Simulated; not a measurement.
# LaAs, r2SCAN: a self-consistent calculation at fixed positions

Program: an electronic-structure code (development build), plane waves with its own PAW datasets. The cell is a known structure type with other elements put in, then strained and with its atoms displaced. It was generated, and needn't be a real material.

## Input

Lengths are in Å, energies in eV and positions fractional. Keys for the starting density, mixing and convergence are left out.

```yaml
crystal:
  lattice:
    - [0.002254, 2.974654, 3.014013]
    - [3.053905, -0.011878, 3.028145]
    - [3.044844, 2.979724, -0.002816]
  atoms:
    - { symbol: La, position: [0.989447, 0.992992, 0.004576] }
    - { symbol: As, position: [0.505196, 0.498229, 0.491195] }
kpoints:
  mp_grid: { grid: [5, 5, 5], shift: [0.5, 0.5, 0.5] }
magnetization:
  spin_polarized: false
scf:
  occupations: { method: gaussian, width: 0.0432 }
  lower_state_search: "off"
hamiltonian:
  pseudopotentials: { kind: paw }
  xc: r2scan
basis:
  ecutwfc: 500
```

## Result

- Free energy: -11132.8271 eV per cell, -5566.4136 eV per atom (its zero depends on the PAW datasets)
- Energy extrapolated to zero smearing: -11132.8271 eV per cell
- Valence electrons: 26
- k-points at the start of the run: 63
- Spin: not polarised

Electrons near each atom are the smooth valence density's integral over a sphere (radii in Å: La 1.40, As 1.40). The spheres may overlap, only waves up to 11 Å⁻¹ are summed, and the values aren't ionic charges.

| Atom | Electrons |
|---|---|
| La 1 | 8.20 |
| As 2 | 14.31 |

Long-wave Fourier components of the smooth valence density, as its integral over the cell times exp(-iG·r), in electrons:

| h k l | d, Å | Re | Im |
|---|---|---|---|
| 0 1 0 | 3.498 | -6.15 | 0.10 |
| 0 0 1 | 3.484 | -6.14 | -0.77 |
| 1 1 1 | 3.479 | -6.16 | 0.03 |
| 1 0 0 | 3.476 | -6.16 | 0.70 |
| 0 1 1 | 3.048 | 14.4 | 0.75 |
| 1 1 0 | 3.022 | 14.2 | 0.21 |
| 1 0 1 | 2.983 | 14.1 | 0.38 |
| 1 2 1 | 2.150 | 9.45 | 0.57 |
| 1 0 -1 | 2.142 | 9.37 | -0.49 |
| 1 -1 0 | 2.134 | 9.34 | -0.29 |
| 1 1 2 | 2.130 | 9.30 | 0.77 |
| 0 1 -1 | 2.129 | 9.30 | -0.20 |
| 2 1 1 | 2.117 | 9.23 | 0.27 |
| 0 2 1 | 1.837 | -5.44 | -0.44 |

This state isn't known to be the ground state.
